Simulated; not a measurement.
# Sb2ErMg2, a composed functional: a self-consistent calculation at fixed positions

Program: an electronic-structure code (development build), plane waves with its own PAW datasets. The cell is a known structure type with other elements put in, then strained and with its atoms displaced. It was generated, and needn't be a real material.

## Input

Lengths are in Å, energies in eV and positions fractional. Keys for the starting density, mixing and convergence are left out.

```yaml
crystal:
  lattice:
    - [4.564812, -0.002635, 0.004915]
    - [-2.284688, 3.945751, -0.009587]
    - [0.00797, -0.013349, 7.389296]
  atoms:
    - { symbol: Sb, position: [0.651441, 0.348234, 0.24685] }
    - { symbol: Sb, position: [0.343502, 0.659926, 0.758607] }
    - { symbol: Er, position: [0.984154, 0.961805, 0.00231] }
    - { symbol: Mg, position: [0.642239, 0.317072, 0.622787] }
    - { symbol: Mg, position: [0.341579, 0.639807, 0.377863] }
kpoints:
  mp_grid: { grid: [5, 5, 3], shift: [0.5, 0.0, 0.5] }
magnetization:
  spin_polarized: false
scf:
  occupations: { method: fermi_dirac, width: 0.0114 }
  lower_state_search: standard
hamiltonian:
  pseudopotentials: { kind: paw }
  xc: { exchange: r2scan, correlation: pbe }
basis:
  ecutwfc: 500
```

## Result

- Free energy: -28948.8185 eV per cell, -5789.7637 eV per atom (its zero depends on the PAW datasets)
- Energy extrapolated to zero smearing: -28948.8074 eV per cell
- Valence electrons: 72
- k-points at the start of the run: 38
- Spin: not polarised

Electrons near each atom are the smooth valence density's integral over a sphere (radii in Å: Sb 1.40, Er 1.40, Mg 1.40). The spheres may overlap, only waves up to 11 Å⁻¹ are summed, and the values aren't ionic charges.

| Atom | Electrons |
|---|---|
| Sb 1 | 13.38 |
| Sb 2 | 13.36 |
| Er 3 | 19.94 |
| Mg 4 | 8.96 |
| Mg 5 | 8.99 |

Long-wave Fourier components of the smooth valence density, as its integral over the cell times exp(-iG·r), in electrons:

| h k l | d, Å | Re | Im |
|---|---|---|---|
| 0 0 1 | 7.389 | 7.94 | -0.28 |
| 1 -1 0 | 3.953 | 2.77 | -2.21 |
| 1 0 0 | 3.949 | -4.87 | 1.02 |
| 0 1 0 | 3.944 | -4.06 | 3.21 |
| 0 0 2 | 3.695 | -4.07 | 0.24 |
| 1 -1 1 | 3.491 | 10.4 | -4.12 |
| 0 1 -1 | 3.485 | 28.5 | 3.42 |
| 1 0 1 | 3.483 | 29.8 | 1.23 |
| 1 0 -1 | 3.483 | 13.6 | 2.03 |
| 1 -1 -1 | 3.480 | 28.5 | -0.44 |
| 0 1 1 | 3.474 | 12.8 | 6.24 |
| 1 -1 2 | 2.704 | 5.66 | -1.14 |
| 0 1 -2 | 2.701 | 34.1 | 5.25 |
| 1 0 2 | 2.698 | 34.3 | 1.26 |

This state isn't known to be the ground state.
